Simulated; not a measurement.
# Rb2H2Br4, a composed functional: a self-consistent calculation at fixed positions

Program: an electronic-structure code (development build), plane waves with its own PAW datasets. The cell is a known structure type with other elements put in, at an estimated volume. It was generated, and needn't be a real material.

## Input

Lengths are in Å, energies in eV and positions fractional. Keys for the starting density, mixing and convergence are left out.

```yaml
crystal:
  lattice:
    - [-3.394714, 3.394714, 4.077249]
    - [3.394714, -3.394714, 4.077249]
    - [3.394714, 3.394714, -4.077249]
  atoms:
    - { symbol: Rb, position: [0.25, 0.25, 0.0] }
    - { symbol: Rb, position: [0.75, 0.75, 0.0] }
    - { symbol: H, position: [0.5, 0.0, 0.5] }
    - { symbol: H, position: [0.0, 0.5, 0.5] }
    - { symbol: Br, position: [0.6408, 0.1408, 0.7816] }
    - { symbol: Br, position: [0.1408, 0.3592, 0.5] }
    - { symbol: Br, position: [0.3592, 0.8592, 0.2184] }
    - { symbol: Br, position: [0.8592, 0.6408, 0.5] }
kpoints:
  mp_grid: { grid: [4, 4, 4], shift: [0.0, 0.0, 0.0] }
magnetization:
  spin_polarized: false
scf:
  occupations: { method: fermi_dirac, width: 0.0159 }
  lower_state_search: "off"
hamiltonian:
  pseudopotentials: { kind: paw }
  xc: { exchange: { pbe: 0.26, slater: 0.74 }, correlation: pbe }
basis:
  ecutwfc: 420
```

## Result

- Free energy: -17113.8701 eV per cell, -2139.2338 eV per atom (its zero depends on the PAW datasets)
- Energy extrapolated to zero smearing: -17113.8701 eV per cell
- Valence electrons: 48
- k-points at the start of the run: 13
- Spin: not polarised

Electrons near each atom are the smooth valence density's integral over a sphere (radii in Å: Rb 1.40, H 0.66, Br 1.40). The spheres may overlap, only waves up to 11 Å⁻¹ are summed, and the values aren't ionic charges.

| Atom | Electrons |
|---|---|
| Rb 1 | 7.48 |
| Rb 2 | 7.48 |
| H 3 | 1.04 |
| H 4 | 1.04 |
| Br 5 | 6.43 |
| Br 6 | 6.43 |
| Br 7 | 6.43 |
| Br 8 | 6.43 |

Long-wave Fourier components of the smooth valence density, as its integral over the cell times exp(-iG·r), in electrons:

| h k l | d, Å | Re | Im |
|---|---|---|---|
| 0 0 1 | 4.801 | 3.18 | 0.00 |
| 1 -1 0 | 4.801 | 3.18 | 0.00 |
| 1 1 -1 | 4.077 | 7.62 | 0.00 |
| 1 -1 1 | 3.395 | 8.04 | 0.00 |
| 1 -1 -1 | 3.395 | 8.04 | 0.00 |
| 0 2 -1 | 3.108 | -14.8 | 0.00 |
| 2 0 -1 | 3.108 | -14.8 | 0.00 |
| 1 1 0 | 3.108 | -14.8 | 0.00 |
| 1 1 -2 | 3.108 | -14.8 | 0.00 |
| 1 -2 1 | 2.845 | 7.91 | 0.00 |
| 0 1 1 | 2.845 | 7.91 | 0.00 |
| 0 1 -2 | 2.845 | -7.91 | 0.00 |
| 1 0 1 | 2.845 | -7.91 | 0.00 |
| 1 0 -2 | 2.845 | 7.91 | 0.00 |

This state isn't known to be the ground state.
